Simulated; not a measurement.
# Zn2W2O8, r2SCAN with spin-orbit coupling: a self-consistent calculation at fixed positions

Program: an electronic-structure code (development build), plane waves with its own PAW datasets. The cell is strained, with displaced atoms. It was generated, and needn't be a real material.

## Input

Lengths are in Å, energies in eV and positions fractional. Keys for the starting density, mixing and convergence are left out.

```yaml
crystal:
  lattice:
    - [4.61032708, 0.04182143, -0.00121718]
    - [0.0509759, 5.66395124, 0.03531169]
    - [-0.05470856, 0.02992786, 4.75575764]
  atoms:
    - { symbol: Zn, position: [0.51140354, 0.67161819, 0.2125615] }
    - { symbol: Zn, position: [0.51851322, 0.34000207, 0.7539197] }
    - { symbol: W, position: [0.01896464, 0.16559801, 0.26595864] }
    - { symbol: W, position: [0.01577366, 0.81965005, 0.75385548] }
    - { symbol: O, position: [0.2586202, 0.36079461, 0.4147018] }
    - { symbol: O, position: [0.72803932, 0.35333725, 0.09181885] }
    - { symbol: O, position: [0.74440427, 0.63695085, 0.60458749] }
    - { symbol: O, position: [0.25030582, 0.64559542, 0.91638659] }
    - { symbol: O, position: [0.20748298, 0.88755903, 0.44422625] }
    - { symbol: O, position: [0.77726212, 0.90519128, 0.00192356] }
    - { symbol: O, position: [0.78030926, 0.09784957, 0.51214438] }
    - { symbol: O, position: [0.19177004, 0.12533898, 0.96920234] }
kpoints:
  mp_grid: { grid: [4, 3, 4], shift: [0.5, 0.5, 0.0] }
magnetization:
  noncollinear: true
  spin_orbit: true
scf:
  occupations: { method: cold, width: 0.0365 }
hamiltonian:
  pseudopotentials: { kind: paw_fr }
  xc: r2scan
basis:
  ecutwfc: 500
```

## Result

- Free energy: -31940.9875 eV per cell, -2661.7490 eV per atom (its zero depends on the PAW datasets)
- Energy extrapolated to zero smearing: -31940.9875 eV per cell
- Valence electrons: 100
- k-points at the start of the run: 24
- Spin: spinor wavefunctions, with every site's spin moment under 0.01 μB

Electrons near each atom are the smooth valence density's integral over a sphere (radii in Å: Zn 1.40, W 1.40, O 0.95). The spheres may overlap, only waves up to 11 Å⁻¹ are summed, and the values aren't ionic charges.

| Atom | Electrons |
|---|---|
| Zn 1 | 11.59 |
| Zn 2 | 11.66 |
| W 3 | 15.23 |
| W 4 | 15.12 |
| O 5 | 5.91 |
| O 6 | 5.85 |
| O 7 | 5.85 |
| O 8 | 6.09 |
| O 9 | 6.00 |
| O 10 | 6.02 |
| O 11 | 6.07 |
| O 12 | 6.09 |

Long-wave Fourier components of the smooth valence density, as its integral over the cell times exp(-iG·r), in electrons:

| h k l | d, Å | Re | Im |
|---|---|---|---|
| 0 1 0 | 5.663 | 3.07 | 0.28 |
| 0 0 1 | 4.755 | 2.33 | 0.12 |
| 1 0 0 | 4.609 | 4.19 | 0.18 |
| 0 1 1 | 3.665 | -7.38 | 0.16 |
| 0 1 -1 | 3.619 | 4.52 | 4.06 |
| 1 1 0 | 3.607 | 21.7 | -0.49 |
| 1 -1 0 | 3.543 | 20.8 | -0.80 |
| 1 0 -1 | 3.330 | -0.68 | 0.21 |
| 1 0 1 | 3.290 | -4.64 | 0.62 |
| 1 1 -1 | 2.876 | 27.2 | -1.85 |
| 1 1 1 | 2.872 | -23.0 | -0.52 |
| 1 -1 -1 | 2.865 | -24.5 | 2.51 |
| 0 2 0 | 2.832 | -15.6 | -0.24 |
| 1 -1 1 | 2.818 | 24.2 | 0.40 |

This state isn't known to be the ground state.
